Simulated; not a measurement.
# Bi4Th2, PBEsol: a self-consistent calculation at fixed positions

Program: an electronic-structure code (development build), plane waves with its own PAW datasets. The cell matches entry 9008341 of the Crystallography Open Database, at 0.975 times its volume per atom.

## Input

Lengths are in Å, energies in eV and positions fractional. Keys for the starting density, mixing and convergence are left out.

```yaml
crystal:
  lattice:
    - [4.454246, 0.0, 0.0]
    - [0.0, 4.454246, 0.0]
    - [0.0, 0.0, 9.219853]
  atoms:
    - { symbol: Bi, position: [0.0, 0.0, 0.0] }
    - { symbol: Bi, position: [0.5, 0.5, 0.0] }
    - { symbol: Bi, position: [0.5, 0.0, 0.63] }
    - { symbol: Bi, position: [0.0, 0.5, 0.37] }
    - { symbol: Th, position: [0.5, 0.0, 0.28] }
    - { symbol: Th, position: [0.0, 0.5, 0.72] }
kpoints:
  mp_grid: { grid: [4, 4, 2], shift: [0.0, 0.0, 0.0] }
magnetization:
  spin_polarized: false
scf:
  occupations: { method: fermi_dirac, width: 0.0319 }
  lower_state_search: "off"
hamiltonian:
  pseudopotentials: { kind: paw }
  xc: pbesol
basis:
  ecutwfc: 420
```

## Result

- Free energy: -75083.6895 eV per cell, -12513.9483 eV per atom (its zero depends on the PAW datasets)
- Energy extrapolated to zero smearing: -75083.6822 eV per cell
- Valence electrons: 84
- k-points at the start of the run: 12
- Spin: not polarised

Electrons near each atom are the smooth valence density's integral over a sphere (radii in Å: Bi 1.40, Th 1.40). The spheres may overlap, only waves up to 11 Å⁻¹ are summed, and the values aren't ionic charges.

| Atom | Electrons |
|---|---|
| Bi 1 | 12.95 |
| Bi 2 | 12.95 |
| Bi 3 | 13.04 |
| Bi 4 | 13.04 |
| Th 5 | 8.52 |
| Th 6 | 8.52 |

Long-wave Fourier components of the smooth valence density, as its integral over the cell times exp(-iG·r), in electrons:

| h k l | d, Å | Re | Im |
|---|---|---|---|
| 0 0 1 | 9.220 | 4.74 | 0.00 |
| 0 0 2 | 4.610 | 7.62 | 0.00 |
| 0 1 1 | 4.011 | 0.00 | 3.11 |
| 0 1 -1 | 4.011 | 0.00 | -3.11 |
| 1 0 1 | 4.011 | 0.00 | -3.11 |
| 1 0 -1 | 4.011 | 0.00 | 3.11 |
| 0 1 2 | 3.203 | 0.00 | -13.8 |
| 0 1 -2 | 3.203 | 0.00 | 13.8 |
| 1 0 2 | 3.203 | 0.00 | 13.8 |
| 1 0 -2 | 3.203 | 0.00 | -13.8 |
| 1 1 0 | 3.150 | -8.25 | 0.00 |
| 1 -1 0 | 3.150 | -8.25 | 0.00 |
| 0 0 3 | 3.073 | 32.8 | 0.00 |
| 1 1 1 | 2.981 | 27.8 | 0.00 |

This state isn't known to be the ground state.
